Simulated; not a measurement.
# Sr2Ni2O4, r2SCAN: a self-consistent calculation at fixed positions

Program: an electronic-structure code (development build), plane waves with its own PAW datasets. The cell matches entry 2002309 of the Crystallography Open Database, at 1.038 times its volume per atom.

## Input

Lengths are in Å, energies in eV and positions fractional. Keys for the starting density, mixing and convergence are left out.

```yaml
crystal:
  lattice:
    - [1.81301435, 8.28387063, 0.0]
    - [1.81301435, -8.28387063, 0.0]
    - [0.0, 0.0, -3.96422852]
  atoms:
    - { symbol: Sr, position: [0.331, 0.669, 0.75], spin: 0.0 }
    - { symbol: Sr, position: [0.669, 0.331, 0.25], spin: 0.0 }
    - { symbol: Ni, position: [0.061, 0.939, 0.75], spin: 2.0 }
    - { symbol: Ni, position: [0.939, 0.061, 0.25], spin: -2.0 }
    - { symbol: O, position: [0.945, 0.055, 0.75], spin: 0.0 }
    - { symbol: O, position: [0.055, 0.945, 0.25], spin: 0.0 }
    - { symbol: O, position: [0.181, 0.819, 0.75], spin: 0.0 }
    - { symbol: O, position: [0.819, 0.181, 0.25], spin: 0.0 }
kpoints:
  mp_grid: { grid: [5, 5, 5], shift: [0.0, 0.0, 0.0] }
magnetization:
  spin_polarized: true
scf:
  occupations: { method: methfessel_paxton, width: 0.0764 }
hamiltonian:
  pseudopotentials: { kind: paw }
  xc: r2scan
basis:
  ecutwfc: 500
```

## Result

- Free energy: -21080.5911 eV per cell, -2635.0739 eV per atom (its zero depends on the PAW datasets)
- Energy extrapolated to zero smearing: -21080.5911 eV per cell
- Valence electrons: 80
- k-points at the start of the run: 63 (the crystal's symmetry wasn't imposed)
- Spin: collinear, with every site's spin moment under 0.01 μB

Electrons near each atom are the smooth valence density's integral over a sphere (radii in Å: Sr 1.40, Ni 1.38, O 0.95). The spheres may overlap, only waves up to 11 Å⁻¹ are summed, and the values aren't ionic charges.

| Atom | Electrons |
|---|---|
| Sr 1 | 8.10 |
| Sr 2 | 8.10 |
| Ni 3 | 17.85 |
| Ni 4 | 17.85 |
| O 5 | 5.69 |
| O 6 | 5.69 |
| O 7 | 5.64 |
| O 8 | 5.64 |

Long-wave Fourier components of the smooth valence density, as its integral over the cell times exp(-iG·r), in electrons:

| h k l | d, Å | Re | Im |
|---|---|---|---|
| 1 -1 0 | 8.284 | 17.0 | 0.00 |
| 2 -2 0 | 4.142 | -4.31 | 0.00 |
| 1 -1 1 | 3.576 | 11.9 | 0.00 |
| 1 -1 -1 | 3.576 | -11.9 | 0.00 |
| 0 1 0 | 3.542 | 34.8 | 0.00 |
| 1 0 0 | 3.542 | 34.8 | 0.00 |
| 1 -2 0 | 3.031 | 16.1 | 0.00 |
| 2 -1 0 | 3.031 | 16.1 | 0.00 |
| 2 -2 1 | 2.864 | 16.9 | 0.00 |
| 2 -2 -1 | 2.864 | -16.9 | 0.00 |
| 3 -3 0 | 2.761 | -5.65 | 0.00 |
| 0 1 1 | 2.641 | -21.1 | 0.00 |
| 0 1 -1 | 2.641 | 21.1 | 0.00 |
| 1 0 1 | 2.641 | 21.1 | 0.00 |

This state isn't known to be the ground state.
